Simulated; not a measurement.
# Cs4Cl12B2, PBEsol: a self-consistent calculation at fixed positions

Program: an electronic-structure code (development build), plane waves with its own PAW datasets. The cell is disordered. It was generated, and needn't be a real material.

## Input

Lengths are in Å, energies in eV and positions fractional. Keys for the starting density, mixing and convergence are left out.

```yaml
crystal:
  lattice:
    - [8.573798, 0.859259, 0.347473]
    - [0.854886, 7.654433, -0.321994]
    - [-0.094845, -0.267876, 8.517367]
  atoms:
    - { symbol: Cs, position: [0.870882, 0.580392, 0.731424] }
    - { symbol: Cs, position: [0.879454, 0.057126, 0.472049] }
    - { symbol: Cs, position: [0.201622, 0.134201, 0.924483] }
    - { symbol: Cs, position: [0.673637, 0.635982, 0.223963] }
    - { symbol: Cl, position: [0.274867, 0.754499, 0.133454] }
    - { symbol: Cl, position: [0.190517, 0.779001, 0.647114] }
    - { symbol: Cl, position: [0.343264, 0.957286, 0.373446] }
    - { symbol: Cl, position: [0.517179, 0.251708, 0.233455] }
    - { symbol: Cl, position: [0.308811, 0.59664, 0.39218] }
    - { symbol: Cl, position: [0.922617, 0.883534, 0.05343] }
    - { symbol: Cl, position: [0.622045, 0.021118, 0.001787] }
    - { symbol: Cl, position: [0.522989, 0.386642, 0.543838] }
    - { symbol: Cl, position: [0.477699, 0.729293, 0.873937] }
    - { symbol: Cl, position: [0.524085, 0.837229, 0.594673] }
    - { symbol: Cl, position: [0.082621, 0.544302, 0.143142] }
    - { symbol: Cl, position: [0.273817, 0.253272, 0.544768] }
    - { symbol: B, position: [0.55721, 0.113539, 0.737942] }
    - { symbol: B, position: [0.838344, 0.206119, 0.108532] }
kpoints:
  mp_grid: { grid: [2, 3, 2], shift: [0.0, 0.0, 0.5] }
magnetization:
  spin_polarized: false
scf:
  occupations: { method: fermi_dirac }
  lower_state_search: "off"
hamiltonian:
  pseudopotentials: { kind: paw }
  xc: pbesol
basis:
  ecutwfc: 420
```

## Result

- Free energy: -35378.8226 eV per cell, -1965.4901 eV per atom (its zero depends on the PAW datasets)
- Energy extrapolated to zero smearing: -35378.6292 eV per cell
- Valence electrons: 126
- k-points at the start of the run: 6
- Spin: not polarised

Electrons near each atom are the smooth valence density's integral over a sphere (radii in Å: Cs 1.40, Cl 1.28, B 1.15). The spheres may overlap, only waves up to 11 Å⁻¹ are summed, and the values aren't ionic charges.

| Atom | Electrons |
|---|---|
| Cs 1 | 6.67 |
| Cs 2 | 6.67 |
| Cs 3 | 6.68 |
| Cs 4 | 6.69 |
| Cl 5 | 6.00 |
| Cl 6 | 6.10 |
| Cl 7 | 6.02 |
| Cl 8 | 6.03 |
| Cl 9 | 5.99 |
| Cl 10 | 6.12 |
| Cl 11 | 6.08 |
| Cl 12 | 6.07 |
| Cl 13 | 6.06 |
| Cl 14 | 6.07 |
| Cl 15 | 6.11 |
| Cl 16 | 6.07 |
| B 17 | 1.91 |
| B 18 | 1.89 |

Long-wave Fourier components of the smooth valence density, as its integral over the cell times exp(-iG·r), in electrons:

| h k l | d, Å | Re | Im |
|---|---|---|---|
| 0 0 1 | 8.491 | -3.53 | -7.06 |
| 1 0 0 | 8.428 | -16.1 | -11.1 |
| 0 1 0 | 7.516 | 7.55 | 14.8 |
| 1 1 0 | 6.306 | 1.64 | 2.32 |
| 1 0 1 | 6.113 | 8.91 | 8.99 |
| 0 1 -1 | 5.870 | 6.34 | 2.72 |
| 1 0 -1 | 5.859 | 10.6 | 6.16 |
| 0 1 1 | 5.413 | 3.75 | 9.49 |
| 1 1 -1 | 5.153 | -16.3 | 8.76 |
| 1 -1 0 | 5.102 | -4.80 | -0.60 |
| 1 1 1 | 4.976 | 1.47 | -8.03 |
| 1 -1 1 | 4.539 | -3.04 | 4.12 |
| 0 0 2 | 4.245 | 8.63 | -13.1 |
| 1 -1 -1 | 4.225 | -4.76 | -0.49 |

This state isn't known to be the ground state.
